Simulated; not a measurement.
# CuK3O2, r2SCAN: a self-consistent calculation at fixed positions

Program: an electronic-structure code (development build), plane waves with its own PAW datasets. The cell is a known structure type with other elements put in, then strained and with its atoms displaced. It was generated, and needn't be a real material.

## Input

Lengths are in Å, energies in eV and positions fractional. Keys for the starting density, mixing and convergence are left out.

```yaml
crystal:
  lattice:
    - [0.010632, 4.673729, 0.085573]
    - [4.701135, 0.010632, 0.080926]
    - [2.254038, 2.234488, -5.708579]
  atoms:
    - { symbol: Cu, position: [0.010146, 0.003262, 0.977775] }
    - { symbol: K, position: [0.566459, 0.583036, 0.837007] }
    - { symbol: K, position: [0.280596, 0.790846, 0.458042] }
    - { symbol: K, position: [0.738917, 0.26979, 0.468738] }
    - { symbol: O, position: [0.845996, 0.829051, 0.333617] }
    - { symbol: O, position: [0.151378, 0.160982, 0.681221] }
kpoints:
  mp_grid: { grid: [4, 4, 3], shift: [0.0, 0.5, 0.0] }
magnetization:
  spin_polarized: false
scf:
  occupations: { method: methfessel_paxton, width: 0.0382 }
  lower_state_search: "off"
hamiltonian:
  pseudopotentials: { kind: paw }
  xc: r2scan
basis:
  ecutwfc: 500
```

## Result

- Free energy: -12396.7588 eV per cell, -2066.1265 eV per atom (its zero depends on the PAW datasets)
- Energy extrapolated to zero smearing: -12396.7588 eV per cell
- Valence electrons: 58
- k-points at the start of the run: 24
- Spin: not polarised

Electrons near each atom are the smooth valence density's integral over a sphere (radii in Å: Cu 1.40, K 1.40, O 0.95). The spheres may overlap, only waves up to 11 Å⁻¹ are summed, and the values aren't ionic charges.

| Atom | Electrons |
|---|---|
| Cu 1 | 19.03 |
| K 2 | 7.81 |
| K 3 | 8.00 |
| K 4 | 7.98 |
| O 5 | 5.62 |
| O 6 | 5.67 |

Long-wave Fourier components of the smooth valence density, as its integral over the cell times exp(-iG·r), in electrons:

| h k l | d, Å | Re | Im |
|---|---|---|---|
| 0 0 1 | 5.786 | 1.29 | 5.54 |
| 0 1 0 | 4.407 | 17.4 | 3.01 |
| 1 0 0 | 4.388 | 15.3 | 1.81 |
| 0 1 1 | 4.302 | 16.2 | -1.32 |
| 1 0 1 | 4.277 | 17.5 | -2.48 |
| 1 1 1 | 3.319 | 19.4 | 1.48 |
| 1 -1 0 | 3.307 | 19.3 | -1.72 |
| 0 1 -1 | 3.034 | 4.08 | 2.48 |
| 1 0 -1 | 3.030 | 6.05 | 1.14 |
| 1 1 0 | 2.944 | 22.9 | -7.78 |
| 0 1 2 | 2.932 | 4.64 | -0.70 |
| 1 0 2 | 2.922 | 4.70 | -1.34 |
| 0 0 2 | 2.893 | 15.3 | 13.2 |
| 1 -1 -1 | 2.873 | 23.1 | -7.50 |

This state isn't known to be the ground state.
